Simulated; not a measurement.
# CsHgCl3, Hartree-Fock: a self-consistent calculation at fixed positions

Program: an electronic-structure code (development build), plane waves with its own PAW datasets. The cell is a known structure type with other elements put in, at an estimated volume. It was generated, and needn't be a real material.

## Input

Lengths are in Å, energies in eV and positions fractional. Keys for the starting density, mixing and convergence are left out.

```yaml
crystal:
  lattice:
    - [5.644834, 0.0, 0.0]
    - [0.0, 5.644834, 0.0]
    - [0.0, 0.0, 5.644834]
  atoms:
    - { symbol: Cs, position: [0.0, 0.0, 0.0] }
    - { symbol: Hg, position: [0.5, 0.5, 0.5] }
    - { symbol: Cl, position: [0.0, 0.5, 0.5] }
    - { symbol: Cl, position: [0.5, 0.0, 0.5] }
    - { symbol: Cl, position: [0.5, 0.5, 0.0] }
kpoints:
  mp_grid: { grid: [2, 2, 2], shift: [0, 0, 0] }
magnetization:
  spin_polarized: false
scf:
  occupations: { method: fermi_dirac }
hamiltonian:
  pseudopotentials: { kind: paw }
  xc: hf
basis:
  ecutwfc: 420
```

## Result

The hybrid ran on the mesh above. Its free energy and density were then corrected to a 3×3×3 mesh, by adding the change that a PBE run showed between the two meshes.

- Free energy: -22489.3428 eV per cell, -4497.8686 eV per atom (its zero depends on the PAW datasets)
- Valence electrons: 50
- k-points at the start of the run: 4
- Spin: not polarised

Electrons near each atom are the smooth valence density's integral over a sphere (radii in Å: Cs 1.40, Hg 1.40, Cl 1.28). The spheres may overlap, only waves up to 11 Å⁻¹ are summed, and the values aren't ionic charges.

| Atom | Electrons |
|---|---|
| Cs 1 | 6.64 |
| Hg 2 | 18.05 |
| Cl 3 | 6.24 |
| Cl 4 | 6.24 |
| Cl 5 | 6.24 |

Long-wave Fourier components of the smooth valence density, as its integral over the cell times exp(-iG·r), in electrons:

| h k l | d, Å | Re | Im |
|---|---|---|---|
| 0 0 1 | 5.645 | -16.6 | 0.00 |
| 0 1 0 | 5.645 | -16.6 | 0.00 |
| 1 0 0 | 5.645 | -16.6 | 0.00 |
| 0 1 1 | 3.991 | 14.5 | 0.00 |
| 0 1 -1 | 3.991 | 14.5 | 0.00 |
| 1 0 1 | 3.991 | 14.5 | 0.00 |
| 1 0 -1 | 3.991 | 14.5 | 0.00 |
| 1 1 0 | 3.991 | 14.5 | 0.00 |
| 1 -1 0 | 3.991 | 14.5 | 0.00 |
| 1 1 1 | 3.259 | 2.14 | 0.00 |
| 1 1 -1 | 3.259 | 2.14 | 0.00 |
| 1 -1 1 | 3.259 | 2.14 | 0.00 |
| 1 -1 -1 | 3.259 | 2.14 | 0.00 |
| 0 0 2 | 2.822 | 24.1 | 0.00 |

This state isn't known to be the ground state.
